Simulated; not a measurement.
# F6NaYCs2, a composed functional: a self-consistent calculation at fixed positions

Program: an electronic-structure code (development build), plane waves with its own PAW datasets. The cell is a known structure type with other elements put in, at an estimated volume, with no exact symmetry. It was generated, and needn't be a real material.

## Input

Lengths are in Å, energies in eV and positions fractional. Keys for the starting density, mixing and convergence are left out.

```yaml
crystal:
  lattice:
    - [-0.06136282, 4.66448343, 4.61125321]
    - [4.58329965, -0.07373931, 4.6236297]
    - [4.52711607, 4.62067634, -0.01755472]
  atoms:
    - { symbol: F, position: [0.744324, 0.23219, 0.252234] }
    - { symbol: F, position: [0.216018, 0.760015, 0.269516] }
    - { symbol: F, position: [0.228344, 0.752065, 0.759324] }
    - { symbol: F, position: [0.810494, 0.251832, 0.705297] }
    - { symbol: F, position: [0.223227, 0.226584, 0.793212] }
    - { symbol: F, position: [0.720505, 0.729851, 0.290337] }
    - { symbol: Na, position: [0.476325, 0.501426, 0.495129] }
    - { symbol: "Y", position: [0.992971, 0.040548, 0.980722] }
    - { symbol: Cs, position: [0.244297, 0.250007, 0.265179] }
    - { symbol: Cs, position: [0.721712, 0.742926, 0.760116] }
kpoints:
  mp_grid: { grid: [4, 4, 4], shift: [0.0, 0.0, 0.5] }
magnetization:
  spin_polarized: false
scf:
  occupations: { method: fermi_dirac, width: 0.0603 }
  lower_state_search: "off"
hamiltonian:
  pseudopotentials: { kind: paw }
  xc: { exchange: r2scan, correlation: pbe }
basis:
  ecutwfc: 500
```

## Result

- Free energy: -21594.5439 eV per cell, -2159.4544 eV per atom (its zero depends on the PAW datasets)
- Energy extrapolated to zero smearing: -21594.5439 eV per cell
- Valence electrons: 80
- k-points at the start of the run: 32
- Spin: not polarised

Electrons near each atom are the smooth valence density's integral over a sphere (radii in Å: F 0.96, Na 1.40, Y 1.40, Cs 1.40). The spheres may overlap, only waves up to 11 Å⁻¹ are summed, and the values aren't ionic charges.

| Atom | Electrons |
|---|---|
| F 1 | 6.76 |
| F 2 | 6.73 |
| F 3 | 6.73 |
| F 4 | 6.76 |
| F 5 | 6.82 |
| F 6 | 6.72 |
| Na 7 | 8.34 |
| Y 8 | 9.07 |
| Cs 9 | 6.70 |
| Cs 10 | 6.69 |

Long-wave Fourier components of the smooth valence density, as its integral over the cell times exp(-iG·r), in electrons:

| h k l | d, Å | Re | Im |
|---|---|---|---|
| 0 1 0 | 5.401 | 0.95 | -1.68 |
| 1 0 0 | 5.382 | 3.86 | -1.16 |
| 0 0 1 | 5.314 | -2.40 | 0.34 |
| 1 1 1 | 5.287 | 2.80 | -1.83 |
| 1 0 1 | 4.678 | 17.0 | 1.89 |
| 1 1 0 | 4.626 | 17.1 | -5.70 |
| 0 1 1 | 4.585 | 16.8 | -1.48 |
| 1 -1 0 | 3.317 | 8.50 | 3.97 |
| 0 1 -1 | 3.300 | 8.78 | -3.92 |
| 2 1 1 | 3.279 | 8.46 | 3.83 |
| 1 0 -1 | 3.259 | 7.41 | -6.41 |
| 1 2 1 | 3.254 | 7.76 | -5.18 |
| 1 1 2 | 3.234 | 7.50 | -2.25 |
| 1 -1 1 | 2.838 | -2.29 | 0.68 |

This state isn't known to be the ground state.
